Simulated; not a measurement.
# Y3Ag3Mg3, r2SCAN: a self-consistent calculation at fixed positions

Program: an electronic-structure code (development build), plane waves with its own PAW datasets. The cell is strained, with displaced atoms. It was generated, and needn't be a real material.

## Input

Lengths are in Å, energies in eV and positions fractional. Keys for the starting density, mixing and convergence are left out.

```yaml
crystal:
  lattice:
    - [3.948121, 6.745799, -0.008031]
    - [-3.956732, 6.750771, 0.030243]
    - [-0.020673, 0.006927, 4.240908]
  atoms:
    - { symbol: "Y", position: [0.598741, 0.387977, 0.491993] }
    - { symbol: "Y", position: [0.380388, 0.983182, 0.449379] }
    - { symbol: "Y", position: [0.002224, 0.603017, 0.469022] }
    - { symbol: Ag, position: [0.340307, 0.317814, 0.061265] }
    - { symbol: Ag, position: [0.652185, 0.709597, 0.981386] }
    - { symbol: Ag, position: [0.03576, 0.960485, 0.589488] }
    - { symbol: Mg, position: [0.290126, 0.779021, 0.05259] }
    - { symbol: Mg, position: [0.732637, 0.024133, 0.054944] }
    - { symbol: Mg, position: [0.985494, 0.206044, 0.962981] }
kpoints:
  mp_grid: { grid: [3, 3, 4], shift: [0.0, 0.0, 0.5] }
magnetization:
  spin_polarized: false
scf:
  occupations: { method: fermi_dirac }
  lower_state_search: "off"
hamiltonian:
  pseudopotentials: { kind: paw }
  xc: r2scan
basis:
  ecutwfc: 500
```

## Result

- Free energy: -40170.4146 eV per cell, -4463.3794 eV per atom (its zero depends on the PAW datasets)
- Energy extrapolated to zero smearing: -40170.2861 eV per cell
- Valence electrons: 120
- k-points at the start of the run: 18
- Spin: not polarised

Electrons near each atom are the smooth valence density's integral over a sphere (radii in Å: Y 1.40, Ag 1.40, Mg 1.40). The spheres may overlap, only waves up to 11 Å⁻¹ are summed, and the values aren't ionic charges.

| Atom | Electrons |
|---|---|
| Y 1 | 8.69 |
| Y 2 | 8.85 |
| Y 3 | 8.66 |
| Ag 4 | 18.11 |
| Ag 5 | 18.15 |
| Ag 6 | 18.28 |
| Mg 7 | 9.12 |
| Mg 8 | 8.95 |
| Mg 9 | 9.04 |

Long-wave Fourier components of the smooth valence density, as its integral over the cell times exp(-iG·r), in electrons:

| h k l | d, Å | Re | Im |
|---|---|---|---|
| 0 1 0 | 6.824 | 13.4 | 4.66 |
| 1 0 0 | 6.817 | -1.68 | -4.37 |
| 1 1 0 | 6.748 | 4.50 | -2.12 |
| 0 0 1 | 4.241 | 18.9 | -3.34 |
| 1 -1 0 | 3.952 | 24.2 | -2.20 |
| 1 2 0 | 3.912 | 35.3 | -7.53 |
| 2 1 0 | 3.908 | 23.4 | -3.54 |
| 0 1 1 | 3.618 | -10.3 | 3.19 |
| 1 0 -1 | 3.612 | -13.5 | -8.04 |
| 1 1 1 | 3.596 | -8.15 | 7.00 |
| 1 0 1 | 3.590 | -24.1 | 17.0 |
| 0 1 -1 | 3.586 | -2.58 | -8.61 |
| 1 1 -1 | 3.585 | -24.2 | -12.2 |
| 0 2 0 | 3.412 | -6.97 | 8.17 |

This state isn't known to be the ground state.
